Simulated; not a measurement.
# BaEr2NiO5, PBE: a self-consistent calculation at fixed positions

Program: an electronic-structure code (development build), plane waves with its own PAW datasets. The cell is a known structure type with other elements put in, then strained and with its atoms displaced. It was generated, and needn't be a real material.

## Input

Lengths are in Å, energies in eV and positions fractional. Keys for the starting density, mixing and convergence are left out.

```yaml
crystal:
  lattice:
    - [0.053703, 6.042224, 0.026272]
    - [3.792376, 0.034754, 0.032819]
    - [1.872849, 3.012488, -5.788889]
  atoms:
    - { symbol: Ba, position: [0.007188, 0.000463, 0.987984] }
    - { symbol: Er, position: [0.701895, 0.203216, 0.593905] }
    - { symbol: Er, position: [0.287967, 0.783304, 0.409142] }
    - { symbol: Ni, position: [0.495791, 0.494381, 0.018256] }
    - { symbol: O, position: [0.487826, 0.968266, 0.017206] }
    - { symbol: O, position: [0.107133, 0.328615, 0.300628] }
    - { symbol: O, position: [0.559446, 0.346629, 0.305418] }
    - { symbol: O, position: [0.910296, 0.649022, 0.687275] }
    - { symbol: O, position: [0.397138, 0.672353, 0.705516] }
kpoints:
  mp_grid: { grid: [4, 5, 3], shift: [0.5, 0.5, 0.0] }
magnetization:
  spin_polarized: false
scf:
  occupations: { method: fermi_dirac }
  lower_state_search: "off"
hamiltonian:
  pseudopotentials: { kind: paw }
  xc: pbe
basis:
  ecutwfc: 420
```

## Result

- Free energy: -38807.2791 eV per cell, -4311.9199 eV per atom (its zero depends on the PAW datasets)
- Energy extrapolated to zero smearing: -38806.6441 eV per cell
- Valence electrons: 102
- k-points at the start of the run: 30
- Spin: not polarised

Electrons near each atom are the smooth valence density's integral over a sphere (radii in Å: Ba 1.40, Er 1.40, Ni 1.38, O 0.95). The spheres may overlap, only waves up to 11 Å⁻¹ are summed, and the values aren't ionic charges.

| Atom | Electrons |
|---|---|
| Ba 1 | 7.34 |
| Er 2 | 19.94 |
| Er 3 | 20.12 |
| Ni 4 | 17.91 |
| O 5 | 5.72 |
| O 6 | 5.60 |
| O 7 | 5.61 |
| O 8 | 5.60 |
| O 9 | 5.58 |

Long-wave Fourier components of the smooth valence density, as its integral over the cell times exp(-iG·r), in electrons:

| h k l | d, Å | Re | Im |
|---|---|---|---|
| 0 0 1 | 5.818 | -10.4 | -1.65 |
| 1 0 0 | 5.381 | -25.6 | -3.35 |
| 1 0 1 | 5.343 | -27.5 | 2.55 |
| 0 1 0 | 3.623 | -7.64 | 0.76 |
| 0 1 1 | 3.587 | -7.17 | 2.21 |
| 1 0 -1 | 3.276 | 9.09 | -2.90 |
| 1 0 2 | 3.251 | 11.0 | 4.42 |
| 1 1 1 | 3.238 | -15.7 | -3.32 |
| 1 -1 0 | 3.186 | -16.4 | 0.62 |
| 2 0 1 | 3.021 | 32.7 | -0.57 |
| 0 0 2 | 2.909 | 17.9 | -3.74 |
| 1 1 0 | 2.853 | 35.9 | 1.71 |
| 1 1 2 | 2.806 | 33.5 | -0.21 |
| 1 -1 1 | 2.806 | 35.0 | -3.02 |

This state isn't known to be the ground state.
